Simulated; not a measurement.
# Br2Se5Sm2Zn2, r2SCAN: a self-consistent calculation at fixed positions

Program: an electronic-structure code (development build), plane waves with its own PAW datasets. The cell is a crystal's, with a point defect. It was generated, and needn't be a real material.

## Input

Lengths are in Å, energies in eV and positions fractional. Keys for the starting density, mixing and convergence are left out.

```yaml
crystal:
  lattice:
    - [4.054779, 0.004923, -0.000279]
    - [2.017988, -7.737543, 0.008807]
    - [0.000737, 0.012365, -10.68619]
  atoms:
    - { symbol: Br, position: [0.810371, 0.513385, 0.733276] }
    - { symbol: Br, position: [0.240855, 0.485685, 0.229718] }
    - { symbol: Se, position: [0.652247, 0.76475, 0.439795] }
    - { symbol: Se, position: [0.593036, 0.784678, 0.038728] }
    - { symbol: Se, position: [0.426777, 0.243813, 0.56256] }
    - { symbol: Sm, position: [0.958776, 0.987384, 0.009101] }
    - { symbol: Sm, position: [0.981212, 0.995584, 0.493098] }
    - { symbol: Se, position: [0.03605, 0.88679, 0.758114] }
    - { symbol: Se, position: [0.966326, 0.108459, 0.251277] }
    - { symbol: Zn, position: [0.36152, 0.091127, 0.741398] }
    - { symbol: Zn, position: [0.540396, 0.935946, 0.256208] }
kpoints:
  mp_grid: { grid: [5, 3, 2], shift: [0.0, 0.0, 0.5] }
magnetization:
  spin_polarized: false
scf:
  occupations: { method: fermi_dirac }
  lower_state_search: standard
hamiltonian:
  pseudopotentials: { kind: paw }
  xc: r2scan
basis:
  ecutwfc: 500
```

## Result

- Free energy: -56142.2553 eV per cell, -5103.8414 eV per atom (its zero depends on the PAW datasets)
- Energy extrapolated to zero smearing: -56141.9823 eV per cell
- Valence electrons: 150
- k-points at the start of the run: 15
- Spin: not polarised

Electrons near each atom are the smooth valence density's integral over a sphere (radii in Å: Br 1.40, Se 1.40, Sm 1.40, Zn 1.40). The spheres may overlap, only waves up to 11 Å⁻¹ are summed, and the values aren't ionic charges.

| Atom | Electrons |
|---|---|
| Br 1 | 5.91 |
| Br 2 | 5.90 |
| Se 3 | 15.05 |
| Se 4 | 15.18 |
| Se 5 | 14.99 |
| Sm 6 | 13.86 |
| Sm 7 | 13.80 |
| Se 8 | 15.04 |
| Se 9 | 15.18 |
| Zn 10 | 11.25 |
| Zn 11 | 11.43 |

Long-wave Fourier components of the smooth valence density, as its integral over the cell times exp(-iG·r), in electrons:

| h k l | d, Å | Re | Im |
|---|---|---|---|
| 0 0 1 | 10.686 | -14.0 | -5.07 |
| 0 1 0 | 7.740 | 63.5 | 14.9 |
| 0 1 -1 | 6.275 | -4.20 | 18.7 |
| 0 1 1 | 6.262 | 5.43 | 11.6 |
| 0 0 2 | 5.343 | -1.72 | -8.38 |
| 0 1 -2 | 4.402 | 12.2 | 12.3 |
| 0 1 2 | 4.392 | -15.7 | 16.2 |
| 1 0 0 | 3.925 | 3.06 | 10.3 |
| 1 1 0 | 3.920 | -3.87 | -2.46 |
| 0 2 0 | 3.870 | 8.59 | 7.63 |
| 1 0 1 | 3.685 | 22.4 | 6.91 |
| 1 0 -1 | 3.683 | -7.15 | -1.12 |
| 1 1 -1 | 3.681 | 18.3 | -11.1 |
| 1 1 1 | 3.680 | -2.97 | -7.34 |

This state isn't known to be the ground state.
